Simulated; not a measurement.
# As3Sm2Cu, a composed functional: a self-consistent calculation at fixed positions

Program: an electronic-structure code (development build), plane waves with its own PAW datasets. The cell is a known structure type with other elements put in, then strained and with its atoms displaced. It was generated, and needn't be a real material.

## Input

Lengths are in Å, energies in eV and positions fractional. Keys for the starting density, mixing and convergence are left out.

```yaml
crystal:
  lattice:
    - [4.100622, -0.012597, -0.002026]
    - [-0.012597, 4.08111, -0.011584]
    - [-0.004464, -0.02552, 9.028045]
  atoms:
    - { symbol: As, position: [0.975558, 0.5551, 0.405088] }
    - { symbol: As, position: [0.452321, 0.979233, 0.597145] }
    - { symbol: Sm, position: [0.013528, 0.512379, 0.78411] }
    - { symbol: Sm, position: [0.529844, 0.920639, 0.268295] }
    - { symbol: As, position: [0.576788, 0.489471, 0.994422] }
    - { symbol: Cu, position: [0.023014, 0.999786, 0.972339] }
kpoints:
  mp_grid: { grid: [5, 5, 2], shift: [0.0, 0.0, 0.0] }
magnetization:
  spin_polarized: false
scf:
  occupations: { method: fermi_dirac }
  lower_state_search: "off"
hamiltonian:
  pseudopotentials: { kind: paw }
  xc: { exchange: pbe, correlation: vwn5 }
basis:
  ecutwfc: 420
```

## Result

- Free energy: -37964.1653 eV per cell, -6327.3609 eV per atom (its zero depends on the PAW datasets)
- Energy extrapolated to zero smearing: -37963.6927 eV per cell
- Valence electrons: 96
- k-points at the start of the run: 26
- Spin: not polarised

Electrons near each atom are the smooth valence density's integral over a sphere (radii in Å: As 1.40, Sm 1.40, Cu 1.40). The spheres may overlap, only waves up to 11 Å⁻¹ are summed, and the values aren't ionic charges.

| Atom | Electrons |
|---|---|
| As 1 | 13.99 |
| As 2 | 13.84 |
| Sm 3 | 13.84 |
| Sm 4 | 13.72 |
| As 5 | 14.14 |
| Cu 6 | 18.43 |

Long-wave Fourier components of the smooth valence density, as its integral over the cell times exp(-iG·r), in electrons:

| h k l | d, Å | Re | Im |
|---|---|---|---|
| 0 0 1 | 9.028 | 10.3 | 3.62 |
| 0 0 2 | 4.514 | 14.9 | 14.2 |
| 1 0 0 | 4.101 | 6.10 | 2.65 |
| 0 1 0 | 4.081 | 3.54 | 11.1 |
| 1 0 -1 | 3.735 | 2.35 | -6.03 |
| 1 0 1 | 3.732 | 14.3 | 14.0 |
| 0 1 -1 | 3.727 | -5.10 | -1.31 |
| 0 1 1 | 3.711 | 6.03 | -9.78 |
| 1 0 -2 | 3.037 | 9.49 | -23.1 |
| 0 1 -2 | 3.036 | 7.25 | 12.1 |
| 1 0 2 | 3.034 | 1.45 | 25.9 |
| 0 1 2 | 3.019 | 0.83 | -19.6 |
| 0 0 3 | 3.009 | 25.2 | 9.46 |
| 1 -1 0 | 2.901 | -10.6 | -8.27 |

This state isn't known to be the ground state.
